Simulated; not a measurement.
# RuC2H6, r2SCAN: a self-consistent calculation at fixed positions

Program: an electronic-structure code (development build), plane waves with its own PAW datasets. The system is an isolated atom, molecule or cluster in a periodic box.

## Input

Lengths are in Å, energies in eV and positions fractional. Keys for the starting density, mixing and convergence are left out.

```yaml
crystal:
  lattice:
    - [12.309466, 0.0, 0.0]
    - [0.0, 12.852483, 0.0]
    - [0.0, 0.0, 11.231898]
  atoms:
    - { symbol: Ru, position: [0.455115347, 0.486355739, 0.571113857] }
    - { symbol: C, position: [0.597557226, 0.424685017, 0.547520316] }
    - { symbol: H, position: [0.638121996, 0.452207285, 0.463986769] }
    - { symbol: H, position: [0.65223519, 0.437546452, 0.618871263] }
    - { symbol: H, position: [0.590662372, 0.333071756, 0.534488251] }
    - { symbol: C, position: [0.417148461, 0.595395248, 0.438467489] }
    - { symbol: H, position: [0.492297847, 0.594368442, 0.381128737] }
    - { symbol: H, position: [0.34776481, 0.570267467, 0.389495375] }
    - { symbol: H, position: [0.412498511, 0.666928244, 0.478706974] }
kpoints:
  mp_grid: { grid: [1, 1, 1], shift: [0.0, 0.0, 0.0] }
magnetization:
  spin_polarized: false
scf:
  occupations: { method: gaussian, width: 0.0181 }
  lower_state_search: "off"
hamiltonian:
  pseudopotentials: { kind: paw }
  xc: r2scan
basis:
  ecutwfc: 500
```

## Result

- Free energy: -6484.1551 eV per cell, -720.4617 eV per atom (its zero depends on the PAW datasets)
- Energy extrapolated to zero smearing: -6484.1496 eV per cell
- Valence electrons: 30
- k-points at the start of the run: 1
- Spin: not polarised

Electrons near each atom are the smooth valence density's integral over a sphere (radii in Å: Ru 1.40, C 1.06, H 0.66). The spheres may overlap, only waves up to 11 Å⁻¹ are summed, and the values aren't ionic charges.

| Atom | Electrons |
|---|---|
| Ru 1 | 15.10 |
| C 2 | 4.43 |
| H 3 | 0.84 |
| H 4 | 0.92 |
| H 5 | 0.77 |
| C 6 | 4.47 |
| H 7 | 0.83 |
| H 8 | 0.90 |
| H 9 | 0.96 |

Long-wave Fourier components of the smooth valence density, as its integral over the cell times exp(-iG·r), in electrons:

| h k l | d, Å | Re | Im |
|---|---|---|---|
| 0 1 0 | 12.852 | -26.6 | -0.60 |
| 1 0 0 | 12.309 | -25.8 | -3.26 |
| 0 0 1 | 11.232 | -26.1 | 5.50 |
| 1 1 0 | 8.890 | 26.4 | 3.48 |
| 1 -1 0 | 8.890 | 19.5 | 2.68 |
| 0 1 1 | 8.457 | 26.1 | -4.90 |
| 0 1 -1 | 8.457 | 20.1 | 6.18 |
| 1 0 1 | 8.297 | 21.8 | -2.39 |
| 1 0 -1 | 8.297 | 23.1 | 7.77 |
| 1 1 1 | 6.971 | -25.3 | 1.80 |
| 1 1 -1 | 6.971 | -20.9 | -7.80 |
| 1 -1 1 | 6.971 | -14.2 | 3.34 |
| 1 -1 -1 | 6.971 | -19.6 | -7.53 |
| 0 2 0 | 6.426 | 18.7 | 1.60 |

This state isn't known to be the ground state.
